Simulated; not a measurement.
# CsClO4Br2Na4, a composed functional: a self-consistent calculation at fixed positions

Program: an electronic-structure code (development build), plane waves with its own PAW datasets. The cell is a stack of two films. It was generated, and needn't be a real material.

## Input

Lengths are in Å, energies in eV and positions fractional. Keys for the starting density, mixing and convergence are left out.

```yaml
crystal:
  lattice:
    - [4.390891, 0.02757, -0.086775]
    - [0.044418, -4.686906, 0.032504]
    - [-0.239836, -0.093793, 12.570471]
  atoms:
    - { symbol: Cs, position: [0.432863, 0.185516, 0.264214] }
    - { symbol: Cl, position: [0.862804, 0.654217, 0.060306] }
    - { symbol: O, position: [0.94098, 0.725086, 0.310543] }
    - { symbol: O, position: [0.918333, 0.312345, 0.078311] }
    - { symbol: O, position: [0.543478, 0.690202, 0.084722] }
    - { symbol: O, position: [0.631572, 0.377996, 0.873144] }
    - { symbol: Br, position: [0.61566, 0.392014, 0.46769] }
    - { symbol: Br, position: [0.105729, 0.892435, 0.704178] }
    - { symbol: Na, position: [0.617713, 0.384899, 0.701195] }
    - { symbol: Na, position: [0.132073, 0.901961, 0.468851] }
    - { symbol: Na, position: [0.621384, 0.888185, 0.867424] }
    - { symbol: Na, position: [0.125123, 0.388231, 0.865806] }
kpoints:
  mp_grid: { grid: [4, 4, 2], shift: [0.0, 0.5, 0.0] }
magnetization:
  spin_polarized: false
scf:
  occupations: { method: gaussian, width: 0.0181 }
  lower_state_search: "off"
hamiltonian:
  pseudopotentials: { kind: paw }
  xc: { exchange: rpw86, correlation: none }
basis:
  ecutwfc: 420
```

## Result

- Free energy: -20463.7023 eV per cell, -1705.3085 eV per atom (its zero depends on the PAW datasets)
- Energy extrapolated to zero smearing: -20463.7010 eV per cell
- Valence electrons: 90
- k-points at the start of the run: 16
- Spin: not polarised

Electrons near each atom are the smooth valence density's integral over a sphere (radii in Å: Cs 1.40, Cl 1.28, O 0.95, Br 1.40, Na 1.40). The spheres may overlap, only waves up to 11 Å⁻¹ are summed, and the values aren't ionic charges.

| Atom | Electrons |
|---|---|
| Cs 1 | 6.70 |
| Cl 2 | 7.54 |
| O 3 | 5.32 |
| O 4 | 5.60 |
| O 5 | 5.87 |
| O 6 | 5.56 |
| Br 7 | 6.08 |
| Br 8 | 6.08 |
| Na 9 | 8.38 |
| Na 10 | 8.26 |
| Na 11 | 8.36 |
| Na 12 | 8.48 |

Long-wave Fourier components of the smooth valence density, as its integral over the cell times exp(-iG·r), in electrons:

| h k l | d, Å | Re | Im |
|---|---|---|---|
| 0 0 1 | 12.562 | 9.78 | 6.79 |
| 0 0 2 | 6.281 | -1.36 | 11.2 |
| 0 1 0 | 4.687 | -9.08 | -0.23 |
| 0 1 1 | 4.412 | -3.50 | -5.04 |
| 1 0 0 | 4.388 | -1.32 | 11.1 |
| 0 1 -1 | 4.371 | -17.1 | 2.17 |
| 1 0 -1 | 4.194 | -0.22 | 16.2 |
| 0 0 3 | 4.187 | -8.27 | -9.12 |
| 1 0 1 | 4.094 | -5.21 | 4.73 |
| 0 1 2 | 3.782 | 1.22 | 9.00 |
| 0 1 -2 | 3.731 | -1.62 | 2.75 |
| 1 0 -2 | 3.665 | 2.85 | 0.47 |
| 1 0 2 | 3.533 | 8.79 | -0.19 |
| 1 1 0 | 3.209 | 3.87 | -3.25 |

This state isn't known to be the ground state.
